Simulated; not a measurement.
# O6Ho2H6, r2SCAN: a self-consistent calculation at fixed positions

Program: an electronic-structure code (development build), plane waves with its own PAW datasets. The cell is strained, with displaced atoms. It was generated, and needn't be a real material.

## Input

Lengths are in Å, energies in eV and positions fractional. Keys for the starting density, mixing and convergence are left out.

```yaml
crystal:
  lattice:
    - [6.184839, 0.104063, -0.02172]
    - [-3.002298, 5.559812, -0.048575]
    - [-0.012316, -0.038915, 3.644794]
  atoms:
    - { symbol: O, position: [0.416415, 0.306202, 0.264141] }
    - { symbol: O, position: [0.099095, 0.424144, 0.746744] }
    - { symbol: O, position: [0.694358, 0.07292, 0.284073] }
    - { symbol: O, position: [0.614286, 0.687909, 0.734996] }
    - { symbol: O, position: [0.912971, 0.59147, 0.252274] }
    - { symbol: O, position: [0.284392, 0.903082, 0.777273] }
    - { symbol: Ho, position: [0.336969, 0.680133, 0.226916] }
    - { symbol: Ho, position: [0.658684, 0.340547, 0.759063] }
    - { symbol: H, position: [0.300866, 0.143198, 0.264173] }
    - { symbol: H, position: [0.125196, 0.276433, 0.725586] }
    - { symbol: H, position: [0.862447, 0.138023, 0.231064] }
    - { symbol: H, position: [0.726089, 0.860031, 0.745727] }
    - { symbol: H, position: [0.851677, 0.707539, 0.270366] }
    - { symbol: H, position: [0.137283, 0.861624, 0.723721] }
kpoints:
  mp_grid: { grid: [4, 3, 5], shift: [0.0, 0.0, 0.5] }
magnetization:
  spin_polarized: false
scf:
  occupations: { method: fermi_dirac, width: 0.1038 }
  lower_state_search: standard
hamiltonian:
  pseudopotentials: { kind: paw }
  xc: r2scan
basis:
  ecutwfc: 500
```

## Result

- Free energy: -26173.6880 eV per cell, -1869.5491 eV per atom (its zero depends on the PAW datasets)
- Energy extrapolated to zero smearing: -26173.3054 eV per cell
- Valence electrons: 84
- k-points at the start of the run: 31
- Spin: not polarised

Electrons near each atom are the smooth valence density's integral over a sphere (radii in Å: O 0.95, Ho 1.40, H 0.66). The spheres may overlap, only waves up to 11 Å⁻¹ are summed, and the values aren't ionic charges.

| Atom | Electrons |
|---|---|
| O 1 | 5.92 |
| O 2 | 5.82 |
| O 3 | 5.88 |
| O 4 | 5.87 |
| O 5 | 5.88 |
| O 6 | 6.00 |
| Ho 7 | 18.73 |
| Ho 8 | 18.77 |
| H 9 | 1.12 |
| H 10 | 0.94 |
| H 11 | 1.11 |
| H 12 | 1.01 |
| H 13 | 1.06 |
| H 14 | 1.46 |

Long-wave Fourier components of the smooth valence density, as its integral over the cell times exp(-iG·r), in electrons:

| h k l | d, Å | Re | Im |
|---|---|---|---|
| 0 1 0 | 5.609 | -19.8 | 2.24 |
| 1 0 0 | 5.491 | -20.1 | 0.18 |
| 1 -1 0 | 5.341 | -19.4 | -2.46 |
| 0 0 1 | 3.644 | 1.48 | 0.17 |
| 1 1 0 | 3.247 | 17.8 | -0.09 |
| 1 -2 0 | 3.154 | 18.8 | 4.38 |
| 2 -1 0 | 3.091 | 14.3 | 4.43 |
| 0 1 -1 | 3.086 | -15.6 | 4.19 |
| 1 0 -1 | 3.059 | 13.1 | -3.32 |
| 0 1 1 | 3.027 | 13.3 | -0.24 |
| 1 -1 1 | 3.017 | 13.8 | 2.08 |
| 1 0 1 | 3.014 | -14.5 | -2.02 |
| 1 -1 -1 | 3.004 | -17.8 | -2.30 |
| 0 2 0 | 2.804 | -13.0 | 1.69 |

This state isn't known to be the ground state.
